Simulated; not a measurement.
# BC4N4, a composed functional: a self-consistent calculation at fixed positions

Program: an electronic-structure code (development build), plane waves with its own PAW datasets. The system is an isolated atom, molecule or cluster in a periodic box.

## Input

Lengths are in Å, energies in eV and positions fractional. Keys for the starting density, mixing and convergence are left out.

```yaml
crystal:
  lattice:
    - [11.913748, 0.0, 0.0]
    - [0.0, 12.129372, 0.0]
    - [0.0, 0.0, 12.207797]
  atoms:
    - { symbol: B, position: [0.510423376, 0.543194755, 0.465198876] }
    - { symbol: C, position: [0.561267271, 0.533956017, 0.575971491] }
    - { symbol: "N", position: [0.59001644, 0.527003385, 0.670891177] }
    - { symbol: C, position: [0.598783244, 0.57776448, 0.392148524] }
    - { symbol: "N", position: [0.662768287, 0.608389534, 0.329108823] }
    - { symbol: C, position: [0.424137717, 0.61776218, 0.464224937] }
    - { symbol: "N", position: [0.337231713, 0.668763268, 0.458871734] }
    - { symbol: C, position: [0.467372143, 0.431948796, 0.43175239] }
    - { symbol: "N", position: [0.447994852, 0.331236732, 0.412677665] }
kpoints:
  mp_grid: { grid: [1, 1, 1], shift: [0.0, 0.0, 0.0] }
magnetization:
  spin_polarized: true
scf:
  occupations: { method: gaussian, width: 0.118 }
hamiltonian:
  pseudopotentials: { kind: paw }
  xc: { exchange: pbe, correlation: lda }
basis:
  ecutwfc: 420
```

## Result

- Free energy: -2739.1640 eV per cell, -304.3516 eV per atom (its zero depends on the PAW datasets)
- Energy extrapolated to zero smearing: -2739.1206 eV per cell
- Valence electrons: 39
- k-points at the start of the run: 1
- Spin: collinear
- Total spin moment of the cell: about 1.0 μB

Electrons near each atom are the smooth valence density's integral over a sphere (radii in Å: B 1.15, C 1.06, N 1.02). The spheres may overlap, only waves up to 11 Å⁻¹ are summed, and the values aren't ionic charges. The spin moments are the program's own, from other spheres that don't overlap.

| Atom | Electrons | Spin moment, μB |
|---|---|---|
| B 1 | 4.99 | 0.00 |
| C 2 | 4.63 | 0.03 |
| N 3 | 5.04 | 0.07 |
| C 4 | 4.95 | 0.02 |
| N 5 | 5.23 | 0.04 |
| C 6 | 4.80 | 0.02 |
| N 7 | 5.06 | 0.07 |
| C 8 | 4.42 | 0.03 |
| N 9 | 4.91 | 0.09 |

Long-wave Fourier components of the smooth valence density, as its integral over the cell times exp(-iG·r), in electrons:

| h k l | d, Å | Re | Im |
|---|---|---|---|
| 0 0 1 | 12.208 | -29.8 | -7.52 |
| 0 1 0 | 12.129 | -29.4 | 8.30 |
| 1 0 0 | 11.914 | -30.3 | 2.39 |
| 0 1 1 | 8.604 | 23.7 | -2.22 |
| 0 1 -1 | 8.604 | 20.3 | -9.87 |
| 1 0 1 | 8.526 | 23.2 | 6.13 |
| 1 0 -1 | 8.526 | 24.0 | -3.26 |
| 1 1 0 | 8.499 | 22.1 | -8.46 |
| 1 -1 0 | 8.499 | 24.7 | -0.57 |
| 1 1 1 | 6.975 | -18.1 | 3.88 |
| 1 1 -1 | 6.975 | -18.9 | 3.97 |
| 1 -1 1 | 6.975 | -17.2 | -5.85 |
| 1 -1 -1 | 6.975 | -17.3 | 2.38 |
| 0 0 2 | 6.104 | 11.0 | 12.0 |

This state isn't known to be the ground state.
